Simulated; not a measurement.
# SeRb2, r2SCAN: a self-consistent calculation at fixed positions

Program: an electronic-structure code (development build), plane waves with its own PAW datasets. The system is an isolated atom, molecule or cluster in a periodic box.

## Input

Lengths are in Å, energies in eV and positions fractional. Keys for the starting density, mixing and convergence are left out.

```yaml
crystal:
  lattice:
    - [15.460607, 0.0, 0.0]
    - [0.0, 15.460607, 0.0]
    - [0.0, 0.0, 15.460607]
  atoms:
    - { symbol: Se, position: [0.5, 0.5, 0.5] }
    - { symbol: Rb, position: [0.650601125, 0.521820206, 0.380633081] }
    - { symbol: Rb, position: [0.577715318, 0.65527603, 0.589170675] }
kpoints:
  mp_grid: { grid: [1, 1, 1], shift: [0.0, 0.0, 0.0] }
magnetization:
  spin_polarized: false
scf:
  occupations: { method: gaussian, width: 0.0814 }
  lower_state_search: "off"
hamiltonian:
  pseudopotentials: { kind: paw }
  xc: r2scan
basis:
  ecutwfc: 500
```

## Result

- Free energy: -12034.4634 eV per cell, -4011.4878 eV per atom (its zero depends on the PAW datasets)
- Energy extrapolated to zero smearing: -12034.4634 eV per cell
- Valence electrons: 34
- k-points at the start of the run: 1
- Spin: not polarised

Electrons near each atom are the smooth valence density's integral over a sphere (radii in Å: Se 1.40, Rb 1.40). The spheres may overlap, only waves up to 11 Å⁻¹ are summed, and the values aren't ionic charges.

| Atom | Electrons |
|---|---|
| Se 1 | 14.93 |
| Rb 2 | 7.48 |
| Rb 3 | 7.48 |

Long-wave Fourier components of the smooth valence density, as its integral over the cell times exp(-iG·r), in electrons:

| h k l | d, Å | Re | Im |
|---|---|---|---|
| 0 0 1 | 15.461 | -29.7 | -1.23 |
| 0 1 0 | 15.461 | -29.5 | 7.90 |
| 1 0 0 | 15.461 | -28.8 | 10.5 |
| 0 1 1 | 10.932 | 23.3 | -3.40 |
| 0 1 -1 | 10.932 | 28.7 | -9.39 |
| 1 0 1 | 10.932 | 28.1 | -8.46 |
| 1 0 -1 | 10.932 | 23.4 | -7.36 |
| 1 1 0 | 10.932 | 21.0 | -15.0 |
| 1 -1 0 | 10.932 | 28.9 | -2.04 |
| 1 1 1 | 8.926 | -20.0 | 9.55 |
| 1 1 -1 | 8.926 | -18.8 | 13.6 |
| 1 -1 1 | 8.926 | -31.4 | 1.02 |
| 1 -1 -1 | 8.926 | -20.1 | 1.05 |
| 0 0 2 | 7.730 | 19.5 | 0.74 |

This state isn't known to be the ground state.
